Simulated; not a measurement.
# Zn2Al4Se8, a composed functional: a self-consistent calculation at fixed positions

Program: an electronic-structure code (development build), plane waves with its own PAW datasets. The cell is a slab in vacuum. It was generated, and needn't be a real material.

## Input

Lengths are in Å, energies in eV and positions fractional. Keys for the starting density, mixing and convergence are left out.

```yaml
crystal:
  lattice:
    - [6.756509, 0.0, 0.0]
    - [-0.069009, 7.815178, 0.0]
    - [0.0, 0.0, 13.919092]
  atoms:
    - { symbol: Zn, position: [0.205102, 0.351805, 0.147069] }
    - { symbol: Zn, position: [0.570057, 0.875945, 0.367929] }
    - { symbol: Al, position: [0.712301, 0.092194, 0.142413] }
    - { symbol: Al, position: [0.104206, 0.624438, 0.378733] }
    - { symbol: Se, position: [0.87098, 0.832592, 0.091707] }
    - { symbol: Se, position: [0.225596, 0.351991, 0.313774] }
    - { symbol: Se, position: [0.382814, 0.065914, 0.092719] }
    - { symbol: Se, position: [0.745768, 0.625458, 0.309416] }
    - { symbol: Se, position: [0.882372, 0.330977, 0.079288] }
    - { symbol: Se, position: [0.224263, 0.889642, 0.306881] }
    - { symbol: Se, position: [0.377406, 0.575213, 0.084936] }
    - { symbol: Se, position: [0.75431, 0.100469, 0.317708] }
    - { symbol: Al, position: [0.226422, 0.856774, 0.132994] }
    - { symbol: Al, position: [0.565854, 0.383118, 0.356718] }
kpoints:
  mp_grid: { grid: [3, 3, 1], shift: [0.0, 0.0, 0.0] }
magnetization:
  spin_polarized: false
scf:
  occupations: { method: fermi_dirac, width: 0.0322 }
  lower_state_search: "off"
hamiltonian:
  pseudopotentials: { kind: paw }
  xc:
    exchange: { pbe: { weight: 1.0, kappa: 1.04, mu: 0.1393 } }
    correlation: pbesol
basis:
  ecutwfc: 420
```

## Result

- Free energy: -52166.6755 eV per cell, -3726.1911 eV per atom (its zero depends on the PAW datasets)
- Energy extrapolated to zero smearing: -52166.6577 eV per cell
- Valence electrons: 164
- k-points at the start of the run: 5
- Spin: not polarised

Electrons near each atom are the smooth valence density's integral over a sphere (radii in Å: Zn 1.40, Al 1.40, Se 1.40). The spheres may overlap, only waves up to 11 Å⁻¹ are summed, and the values aren't ionic charges.

| Atom | Electrons |
|---|---|
| Zn 1 | 11.54 |
| Zn 2 | 11.32 |
| Al 3 | 2.31 |
| Al 4 | 1.92 |
| Se 5 | 14.98 |
| Se 6 | 15.14 |
| Se 7 | 15.35 |
| Se 8 | 15.03 |
| Se 9 | 14.99 |
| Se 10 | 15.09 |
| Se 11 | 15.00 |
| Se 12 | 15.12 |
| Al 13 | 2.62 |
| Al 14 | 1.99 |

Long-wave Fourier components of the smooth valence density, as its integral over the cell times exp(-iG·r), in electrons:

| h k l | d, Å | Re | Im |
|---|---|---|---|
| 0 0 1 | 13.919 | 29.1 | -117 |
| 0 1 0 | 7.815 | 5.89 | -0.43 |
| 0 0 2 | 6.960 | -20.1 | -10.7 |
| 0 1 1 | 6.814 | -7.55 | -14.5 |
| 0 1 -1 | 6.814 | -6.89 | -3.31 |
| 1 0 0 | 6.756 | -2.93 | -5.55 |
| 1 0 1 | 6.078 | 1.29 | -7.38 |
| 1 0 -1 | 6.078 | 11.4 | -10.7 |
| 0 1 2 | 5.197 | -15.4 | 10.4 |
| 0 1 -2 | 5.197 | 8.53 | -9.83 |
| 1 -1 0 | 5.134 | 3.62 | 17.8 |
| 1 1 0 | 5.089 | -19.6 | 0.58 |
| 1 0 2 | 4.848 | -16.2 | -4.79 |
| 1 0 -2 | 4.848 | 12.5 | 11.5 |

This state isn't known to be the ground state.
